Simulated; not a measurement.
# KBrO3, r2SCAN: a self-consistent calculation at fixed positions

Program: an electronic-structure code (development build), plane waves with its own PAW datasets. The cell is strained, with displaced atoms. It was generated, and needn't be a real material.

## Input

Lengths are in Å, energies in eV and positions fractional. Keys for the starting density, mixing and convergence are left out.

```yaml
crystal:
  lattice:
    - [4.464738, 0.070293, -0.055107]
    - [0.381568, 4.407623, -0.116358]
    - [0.261163, 0.17972, 4.377792]
  atoms:
    - { symbol: K, position: [0.966139, 0.001042, 0.968202] }
    - { symbol: Br, position: [0.50721, 0.507728, 0.513831] }
    - { symbol: O, position: [0.575385, 0.589858, 0.134511] }
    - { symbol: O, position: [0.128442, 0.604516, 0.604175] }
    - { symbol: O, position: [0.564523, 0.138988, 0.578274] }
kpoints:
  mp_grid: { grid: [4, 4, 4], shift: [0.5, 0.0, 0.0] }
magnetization:
  spin_polarized: false
scf:
  occupations: { method: fermi_dirac }
  lower_state_search: "off"
hamiltonian:
  pseudopotentials: { kind: paw }
  xc: r2scan
basis:
  ecutwfc: 500
```

## Result

- Free energy: -6036.1746 eV per cell, -1207.2349 eV per atom (its zero depends on the PAW datasets)
- Energy extrapolated to zero smearing: -6036.1746 eV per cell
- Valence electrons: 34
- k-points at the start of the run: 32
- Spin: not polarised

Electrons near each atom are the smooth valence density's integral over a sphere (radii in Å: K 1.40, Br 1.40, O 0.95). The spheres may overlap, only waves up to 11 Å⁻¹ are summed, and the values aren't ionic charges.

| Atom | Electrons |
|---|---|
| K 1 | 7.87 |
| Br 2 | 7.84 |
| O 3 | 5.68 |
| O 4 | 5.68 |
| O 5 | 5.76 |

Long-wave Fourier components of the smooth valence density, as the integral over the cell of the density times exp(-iG·r), in electrons:

| h k l | d, Å | Re | Im |
|---|---|---|---|
| 1 0 0 | 4.438 | -3.63 | 2.30 |
| 0 1 0 | 4.402 | -2.85 | 2.24 |
| 0 0 1 | 4.384 | -3.03 | 3.46 |
| 1 1 0 | 3.297 | 8.79 | 5.96 |
| 1 0 1 | 3.193 | 8.86 | 7.20 |
| 0 1 1 | 3.130 | 7.31 | 5.13 |
| 0 1 -1 | 3.083 | 3.53 | -0.54 |
| 1 0 -1 | 3.049 | 3.41 | -0.40 |
| 1 -1 0 | 2.978 | 3.32 | 0.15 |
| 1 1 1 | 2.694 | -1.90 | -9.17 |
| 1 1 -1 | 2.579 | 12.0 | -6.41 |
| 1 -1 1 | 2.487 | 11.5 | -3.62 |
| 1 -1 -1 | 2.440 | 10.2 | 7.90 |
| 2 0 0 | 2.219 | 8.48 | -7.49 |

This state isn't known to be the ground state.
